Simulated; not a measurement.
# Ru2F11Ba2Cs, PBEsol: a self-consistent calculation at fixed positions

Program: an electronic-structure code (development build), plane waves with its own PAW datasets. The cell is a known structure type with other elements put in, then strained and with its atoms displaced. It was generated, and needn't be a real material.

## Input

Lengths are in Å, energies in eV and positions fractional. Keys for the starting density, mixing and convergence are left out.

```yaml
crystal:
  lattice:
    - [0.021091, 6.001202, -0.083385]
    - [6.099714, 0.021091, -0.052674]
    - [3.126071, 3.115103, -7.507961]
  atoms:
    - { symbol: Ru, position: [0.644421, 0.624143, 0.740676] }
    - { symbol: Ru, position: [0.378332, 0.378022, 0.25032] }
    - { symbol: F, position: [0.586296, 0.579165, 0.27448] }
    - { symbol: F, position: [0.572875, 0.150186, 0.277691] }
    - { symbol: F, position: [0.140609, 0.133728, 0.261877] }
    - { symbol: F, position: [0.155425, 0.586926, 0.265501] }
    - { symbol: F, position: [0.408329, 0.873122, 0.722069] }
    - { symbol: F, position: [0.402004, 0.419738, 0.732095] }
    - { symbol: F, position: [0.842091, 0.435344, 0.730639] }
    - { symbol: F, position: [0.865727, 0.859556, 0.720773] }
    - { symbol: F, position: [0.253661, 0.245512, 0.509227] }
    - { symbol: F, position: [0.753347, 0.729584, 0.500753] }
    - { symbol: F, position: [0.509283, 0.493134, 0.00158] }
    - { symbol: Ba, position: [0.744142, 0.248795, 0.501109] }
    - { symbol: Ba, position: [0.261934, 0.756752, 0.486537] }
    - { symbol: Cs, position: [0.998423, 0.992136, 0.003197] }
kpoints:
  mp_grid: { grid: [3, 3, 3], shift: [0.5, 0.5, 0.0] }
magnetization:
  spin_polarized: false
scf:
  occupations: { method: fermi_dirac, width: 0.028 }
  lower_state_search: "off"
hamiltonian:
  pseudopotentials: { kind: paw }
  xc: pbesol
basis:
  ecutwfc: 420
```

## Result

- Free energy: -37756.7661 eV per cell, -2359.7979 eV per atom (its zero depends on the PAW datasets)
- Energy extrapolated to zero smearing: -37756.7293 eV per cell
- Valence electrons: 138
- k-points at the start of the run: 14
- Spin: not polarised

Electrons near each atom are the smooth valence density's integral over a sphere (radii in Å: Ru 1.40, F 0.96, Ba 1.40, Cs 1.40). The spheres may overlap, only waves up to 11 Å⁻¹ are summed, and the values aren't ionic charges.

| Atom | Electrons |
|---|---|
| Ru 1 | 17.06 |
| Ru 2 | 16.61 |
| F 3 | 6.77 |
| F 4 | 6.81 |
| F 5 | 6.70 |
| F 6 | 6.78 |
| F 7 | 6.70 |
| F 8 | 6.72 |
| F 9 | 6.96 |
| F 10 | 6.76 |
| F 11 | 6.73 |
| F 12 | 6.81 |
| F 13 | 6.82 |
| Ba 14 | 7.34 |
| Ba 15 | 7.35 |
| Cs 16 | 6.69 |

Long-wave Fourier components of the smooth valence density, as its integral over the cell times exp(-iG·r), in electrons:

| h k l | d, Å | Re | Im |
|---|---|---|---|
| 0 0 1 | 7.437 | -23.8 | -0.51 |
| 0 1 1 | 5.678 | -24.5 | -0.86 |
| 1 0 1 | 5.618 | -24.8 | 1.16 |
| 0 1 0 | 5.609 | -25.9 | 0.44 |
| 1 0 0 | 5.511 | -25.6 | 0.36 |
| 1 1 1 | 4.291 | 37.9 | -2.57 |
| 1 -1 0 | 4.263 | 39.1 | -6.07 |
| 0 1 2 | 3.880 | 22.5 | -0.53 |
| 1 0 2 | 3.875 | 20.9 | 0.09 |
| 0 1 -1 | 3.815 | 21.5 | -1.14 |
| 1 0 -1 | 3.771 | 24.2 | -2.39 |
| 1 1 2 | 3.769 | 6.40 | 0.97 |
| 0 0 2 | 3.719 | -36.9 | -2.66 |
| 1 -1 1 | 3.711 | 9.25 | 1.28 |

This state isn't known to be the ground state.
